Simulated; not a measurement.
# GeP, a composed functional: a self-consistent calculation at fixed positions

Program: an electronic-structure code (development build), plane waves with its own PAW datasets. The cell is a known structure type with other elements put in, then strained and with its atoms displaced. It was generated, and needn't be a real material.

## Input

Lengths are in Å, energies in eV and positions fractional. Keys for the starting density, mixing and convergence are left out.

```yaml
crystal:
  lattice:
    - [-0.005917, 3.575478, 0.025478]
    - [3.736393, -0.005917, -0.048431]
    - [1.90293, 1.764952, -2.786655]
  atoms:
    - { symbol: Ge, position: [0.093636, 0.938712, 0.961948] }
    - { symbol: P, position: [0.527299, 0.49058, 0.159863] }
kpoints:
  mp_grid: { grid: [6, 6, 6], shift: [0.0, 0.5, 0.5] }
magnetization:
  spin_polarized: false
scf:
  occupations: { method: fermi_dirac }
  lower_state_search: "off"
hamiltonian:
  pseudopotentials: { kind: paw }
  xc: { exchange: rpw86, correlation: lda }
basis:
  ecutwfc: 420
```

## Result

- Free energy: -5145.2548 eV per cell, -2572.6274 eV per atom (its zero depends on the PAW datasets)
- Energy extrapolated to zero smearing: -5145.2376 eV per cell
- Valence electrons: 19
- k-points at the start of the run: 108
- Spin: not polarised

Electrons near each atom are the smooth valence density's integral over a sphere (radii in Å: Ge 1.40, P 1.39). The spheres may overlap, only waves up to 11 Å⁻¹ are summed, and the values aren't ionic charges.

| Atom | Electrons |
|---|---|
| Ge 1 | 13.27 |
| P 2 | 4.82 |

Long-wave Fourier components of the smooth valence density, as its integral over the cell times exp(-iG·r), in electrons:

| h k l | d, Å | Re | Im |
|---|---|---|---|
| 0 1 1 | 3.137 | 6.89 | 7.34 |
| 0 1 0 | 3.061 | 7.14 | 3.57 |
| 1 0 0 | 3.025 | 6.23 | -5.08 |
| 1 0 1 | 2.986 | 8.37 | -1.62 |
| 0 0 1 | 2.774 | 9.88 | 0.85 |
| 1 -1 0 | 2.587 | 6.25 | -7.63 |
| 1 1 1 | 2.579 | 9.41 | -0.86 |
| 1 -1 -1 | 1.919 | 2.63 | -6.48 |
| 1 1 2 | 1.897 | 6.63 | 1.76 |
| 1 1 0 | 1.881 | 6.95 | -1.42 |
| 0 2 1 | 1.868 | 3.76 | 5.73 |
| 1 -1 1 | 1.865 | 5.16 | -4.75 |
| 2 0 1 | 1.788 | 3.92 | -5.36 |
| 0 1 2 | 1.675 | 4.07 | 4.75 |

This state isn't known to be the ground state.
